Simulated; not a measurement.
# BaOsPr2O5, r2SCAN: a self-consistent calculation at fixed positions

Program: an electronic-structure code (development build), plane waves with its own PAW datasets. The cell is a known structure type with other elements put in, at an estimated volume. It was generated, and needn't be a real material.

## Input

Lengths are in Å, energies in eV and positions fractional. Keys for the starting density, mixing and convergence are left out.

```yaml
crystal:
  lattice:
    - [0.0, 6.050848, 0.0]
    - [3.89136, 0.0, 0.0]
    - [1.94568, 3.025424, -5.936712]
  atoms:
    - { symbol: Ba, position: [0.0, 0.0, 0.0] }
    - { symbol: Os, position: [0.5, 0.5, 0.0] }
    - { symbol: Pr, position: [0.7026, 0.2026, 0.5948] }
    - { symbol: Pr, position: [0.2974, 0.7974, 0.4052] }
    - { symbol: O, position: [0.115, 0.356, 0.288] }
    - { symbol: O, position: [0.597, 0.356, 0.288] }
    - { symbol: O, position: [0.885, 0.644, 0.712] }
    - { symbol: O, position: [0.403, 0.644, 0.712] }
    - { symbol: O, position: [0.5, 0.0, 0.0] }
kpoints:
  mp_grid: { grid: [4, 5, 3], shift: [0.0, 0.5, 0.5] }
magnetization:
  spin_polarized: false
scf:
  occupations: { method: fermi_dirac }
  lower_state_search: standard
hamiltonian:
  pseudopotentials: { kind: paw }
  xc: r2scan
basis:
  ecutwfc: 500
```

## Result

- Free energy: -34109.9124 eV per cell, -3789.9903 eV per atom (its zero depends on the PAW datasets)
- Energy extrapolated to zero smearing: -34109.5991 eV per cell
- Valence electrons: 82
- k-points at the start of the run: 31
- Spin: not polarised

Electrons near each atom are the smooth valence density's integral over a sphere (radii in Å: Ba 1.40, Os 1.40, Pr 1.40, O 0.95). The spheres may overlap, only waves up to 11 Å⁻¹ are summed, and the values aren't ionic charges.

| Atom | Electrons |
|---|---|
| Ba 1 | 7.35 |
| Os 2 | 15.13 |
| Pr 3 | 10.48 |
| Pr 4 | 10.48 |
| O 5 | 5.65 |
| O 6 | 5.65 |
| O 7 | 5.65 |
| O 8 | 5.65 |
| O 9 | 5.90 |

Long-wave Fourier components of the smooth valence density, as its integral over the cell times exp(-iG·r), in electrons:

| h k l | d, Å | Re | Im |
|---|---|---|---|
| 0 0 1 | 5.937 | 4.37 | 0.00 |
| 1 0 0 | 5.391 | -18.3 | 0.00 |
| 1 0 1 | 5.391 | -18.3 | 0.00 |
| 0 1 0 | 3.698 | -9.36 | 0.00 |
| 0 1 1 | 3.698 | -9.36 | 0.00 |
| 1 0 2 | 3.312 | 0.34 | 0.00 |
| 1 0 -1 | 3.312 | 0.34 | 0.00 |
| 1 1 1 | 3.273 | -2.59 | 0.00 |
| 1 -1 0 | 3.273 | -2.59 | 0.00 |
| 2 0 1 | 3.025 | 10.4 | 0.00 |
| 0 0 2 | 2.968 | 4.92 | 0.00 |
| 1 1 0 | 2.866 | 15.9 | 0.00 |
| 1 1 2 | 2.866 | 15.9 | 0.00 |
| 1 -1 1 | 2.866 | 15.9 | 0.00 |

This state isn't known to be the ground state.
